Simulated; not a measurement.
# Ga4Rh4, r2SCAN: a self-consistent calculation at fixed positions

Program: an electronic-structure code (development build), plane waves with its own PAW datasets. The cell is disordered. It was generated, and needn't be a real material.

## Input

Lengths are in Å, energies in eV and positions fractional. Keys for the starting density, mixing and convergence are left out.

```yaml
crystal:
  lattice:
    - [4.504454, 0.383265, 0.392709]
    - [1.109784, 5.416141, 0.059603]
    - [-0.449846, 0.889568, 5.098308]
  atoms:
    - { symbol: Ga, position: [0.842604, 0.717564, 0.960203] }
    - { symbol: Ga, position: [0.112496, 0.823237, 0.300476] }
    - { symbol: Ga, position: [0.959524, 0.454686, 0.49276] }
    - { symbol: Ga, position: [0.162029, 0.940831, 0.721794] }
    - { symbol: Rh, position: [0.445386, 0.483622, 0.692087] }
    - { symbol: Rh, position: [0.635159, 0.020927, 0.526645] }
    - { symbol: Rh, position: [0.530491, 0.449692, 0.195605] }
    - { symbol: Rh, position: [0.118341, 0.246474, 0.039113] }
kpoints:
  mp_grid: { grid: [4, 4, 4], shift: [0.5, 0.5, 0.0] }
magnetization:
  spin_polarized: false
scf:
  occupations: { method: fermi_dirac }
  lower_state_search: "off"
hamiltonian:
  pseudopotentials: { kind: paw }
  xc: r2scan
basis:
  ecutwfc: 500
```

## Result

- Free energy: -40822.4625 eV per cell, -5102.8078 eV per atom (its zero depends on the PAW datasets)
- Energy extrapolated to zero smearing: -40822.3756 eV per cell
- Valence electrons: 120
- k-points at the start of the run: 32
- Spin: not polarised

Electrons near each atom are the smooth valence density's integral over a sphere (radii in Å: Ga 1.40, Rh 1.40). The spheres may overlap, only waves up to 11 Å⁻¹ are summed, and the values aren't ionic charges.

| Atom | Electrons |
|---|---|
| Ga 1 | 12.27 |
| Ga 2 | 12.50 |
| Ga 3 | 12.25 |
| Ga 4 | 12.46 |
| Rh 5 | 16.45 |
| Rh 6 | 16.37 |
| Rh 7 | 16.47 |
| Rh 8 | 16.32 |

Long-wave Fourier components of the smooth valence density, as the integral over the cell of the density times exp(-iG·r), in electrons:

| h k l | d, Å | Re | Im |
|---|---|---|---|
| 0 1 0 | 5.231 | -11.0 | -0.25 |
| 0 0 1 | 5.124 | -6.34 | 1.46 |
| 1 0 0 | 4.350 | 4.97 | -5.37 |
| 0 1 1 | 4.003 | -10.1 | 4.07 |
| 1 1 0 | 3.941 | 8.06 | 4.55 |
| 0 1 -1 | 3.393 | -3.78 | -8.45 |
| 1 0 -1 | 3.373 | 6.10 | -1.51 |
| 1 1 1 | 3.274 | -4.37 | -13.9 |
| 1 0 1 | 3.262 | 11.1 | -9.14 |
| 1 1 -1 | 2.993 | -6.30 | -7.26 |
| 1 -1 0 | 2.957 | 15.7 | -11.6 |
| 1 -1 -1 | 2.700 | 32.1 | -7.29 |
| 0 2 0 | 2.616 | 17.1 | 18.1 |
| 1 2 0 | 2.591 | -15.0 | 9.64 |

This state isn't known to be the ground state.
